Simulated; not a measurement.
# Sc2Au2Si2, PBE: a self-consistent calculation at fixed positions

Program: an electronic-structure code (development build), plane waves with its own PAW datasets. The cell matches entry 1510292 of the Crystallography Open Database, at 0.996 times its volume per atom.

## Input

Lengths are in Å, energies in eV and positions fractional. Keys for the starting density, mixing and convergence are left out.

```yaml
crystal:
  lattice:
    - [4.206796, 0.0, 0.0]
    - [-2.103398, 3.643194, 0.0]
    - [0.0, 0.0, 6.794595]
  atoms:
    - { symbol: Sc, position: [0.0, 0.0, 0.5] }
    - { symbol: Au, position: [0.6667, 0.3333, 0.2158] }
    - { symbol: Au, position: [0.6666, 0.3333, 0.7842] }
    - { symbol: Sc, position: [0.0, 0.0, 0.0] }
    - { symbol: Si, position: [0.3333, 0.6667, 0.297] }
    - { symbol: Si, position: [0.3334, 0.6667, 0.703] }
kpoints:
  mp_grid: { grid: [5, 5, 3], shift: [0.0, 0.0, 0.0] }
magnetization:
  spin_polarized: false
scf:
  occupations: { method: fermi_dirac }
  lower_state_search: "off"
hamiltonian:
  pseudopotentials: { kind: paw }
  xc: pbe
basis:
  ecutwfc: 420
```

## Result

- Free energy: -31846.4322 eV per cell, -5307.7387 eV per atom (its zero depends on the PAW datasets)
- Energy extrapolated to zero smearing: -31846.4073 eV per cell
- Valence electrons: 68
- k-points at the start of the run: 24
- Spin: not polarised

Electrons near each atom are the smooth valence density's integral over a sphere (radii in Å: Sc 1.40, Au 1.40, Si 1.40). The spheres may overlap, only waves up to 11 Å⁻¹ are summed, and the values aren't ionic charges.

| Atom | Electrons |
|---|---|
| Sc 1 | 9.64 |
| Au 2 | 18.15 |
| Au 3 | 18.15 |
| Sc 4 | 9.59 |
| Si 5 | 3.59 |
| Si 6 | 3.59 |

Long-wave Fourier components of the smooth valence density, as its integral over the cell times exp(-iG·r), in electrons:

| h k l | d, Å | Re | Im |
|---|---|---|---|
| 0 0 1 | 6.795 | 5.47 | 0.00 |
| 0 1 0 | 3.643 | -0.59 | -20.6 |
| 1 0 0 | 3.643 | -0.60 | 20.6 |
| 1 -1 0 | 3.643 | -0.60 | -20.6 |
| 0 0 2 | 3.397 | -11.9 | 0.00 |
| 0 1 1 | 3.211 | -2.26 | -5.25 |
| 0 1 -1 | 3.211 | -2.26 | -5.25 |
| 1 0 1 | 3.211 | -2.26 | 5.24 |
| 1 0 -1 | 3.211 | -2.27 | 5.26 |
| 1 -1 1 | 3.211 | -2.26 | -5.24 |
| 1 -1 -1 | 3.211 | -2.27 | -5.26 |
| 0 1 2 | 2.485 | 19.6 | 14.3 |
| 0 1 -2 | 2.485 | 19.6 | 14.3 |
| 1 0 2 | 2.485 | 19.6 | -14.3 |

This state isn't known to be the ground state.
